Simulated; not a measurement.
# P2ZrH2O6, r2SCAN: a self-consistent calculation at fixed positions

Program: an electronic-structure code (development build), plane waves with its own PAW datasets. The cell is a slab in vacuum. It was generated, and needn't be a real material.

## Input

Lengths are in Å, energies in eV and positions fractional. Keys for the starting density, mixing and convergence are left out.

```yaml
crystal:
  lattice:
    - [5.625516, 0.0, 0.0]
    - [-0.017592, 5.40596, 0.0]
    - [0.0, 0.0, 20.86521374]
  atoms:
    - { symbol: P, position: [0.304779, 0.936891, 0.52248178] }
    - { symbol: P, position: [0.692033, 0.45075, 0.44492949] }
    - { symbol: Zr, position: [0.996366, 0.44847, 0.59262339] }
    - { symbol: H, position: [0.556218, 0.946889, 0.52277903] }
    - { symbol: H, position: [0.465544, 0.451801, 0.44546584] }
    - { symbol: O, position: [0.223009, 0.709202, 0.56174064] }
    - { symbol: O, position: [0.20665, 0.964042, 0.45224258] }
    - { symbol: O, position: [0.234912, 0.176093, 0.55676357] }
    - { symbol: O, position: [0.789997, 0.706561, 0.4103485] }
    - { symbol: O, position: [0.795542, 0.4572, 0.52088824] }
    - { symbol: O, position: [0.769334, 0.23636, 0.40737661] }
kpoints:
  mp_grid: { grid: [3, 4, 1], shift: [0.5, 0.5, 0.0] }
magnetization:
  spin_polarized: false
scf:
  occupations: { method: fermi_dirac }
  lower_state_search: "off"
hamiltonian:
  pseudopotentials: { kind: paw }
  xc: r2scan
efield:
  axis: 3
  dipole_correction: true
basis:
  ecutwfc: 500
```

## Result

- Free energy: -9154.3702 eV per cell, -832.2155 eV per atom (its zero depends on the PAW datasets)
- Energy extrapolated to zero smearing: -9154.2588 eV per cell
- Valence electrons: 60
- k-points at the start of the run: 6
- Spin: not polarised

Electrons near each atom are the smooth valence density's integral over a sphere (radii in Å: P 1.39, Zr 1.40, H 0.66, O 0.95). The spheres may overlap, only waves up to 11 Å⁻¹ are summed, and the values aren't ionic charges.

| Atom | Electrons |
|---|---|
| P 1 | 8.42 |
| P 2 | 7.93 |
| Zr 3 | 10.23 |
| H 4 | 0.76 |
| H 5 | 0.87 |
| O 6 | 5.94 |
| O 7 | 5.70 |
| O 8 | 5.92 |
| O 9 | 5.55 |
| O 10 | 5.85 |
| O 11 | 5.80 |

Long-wave Fourier components of the smooth valence density, as its integral over the cell times exp(-iG·r), in electrons:

| h k l | d, Å | Re | Im |
|---|---|---|---|
| 0 0 1 | 20.865 | -53.8 | 1.91 |
| 0 0 2 | 10.433 | 37.8 | -3.24 |
| 0 0 3 | 6.955 | -17.3 | 4.09 |
| 1 0 0 | 5.625 | 11.7 | 0.01 |
| 1 0 1 | 5.431 | -0.82 | 5.43 |
| 1 0 -1 | 5.431 | -18.7 | -3.45 |
| 0 1 0 | 5.406 | -8.29 | -2.56 |
| 0 1 1 | 5.233 | 7.70 | -2.20 |
| 0 1 -1 | 5.233 | 5.73 | 6.31 |
| 0 0 4 | 5.216 | -1.33 | -4.92 |
| 1 0 2 | 4.952 | -10.3 | -10.5 |
| 1 0 -2 | 4.952 | 19.8 | 3.80 |
| 0 1 2 | 4.800 | -4.41 | 6.16 |
| 0 1 -2 | 4.800 | -1.12 | -7.78 |

This state isn't known to be the ground state.
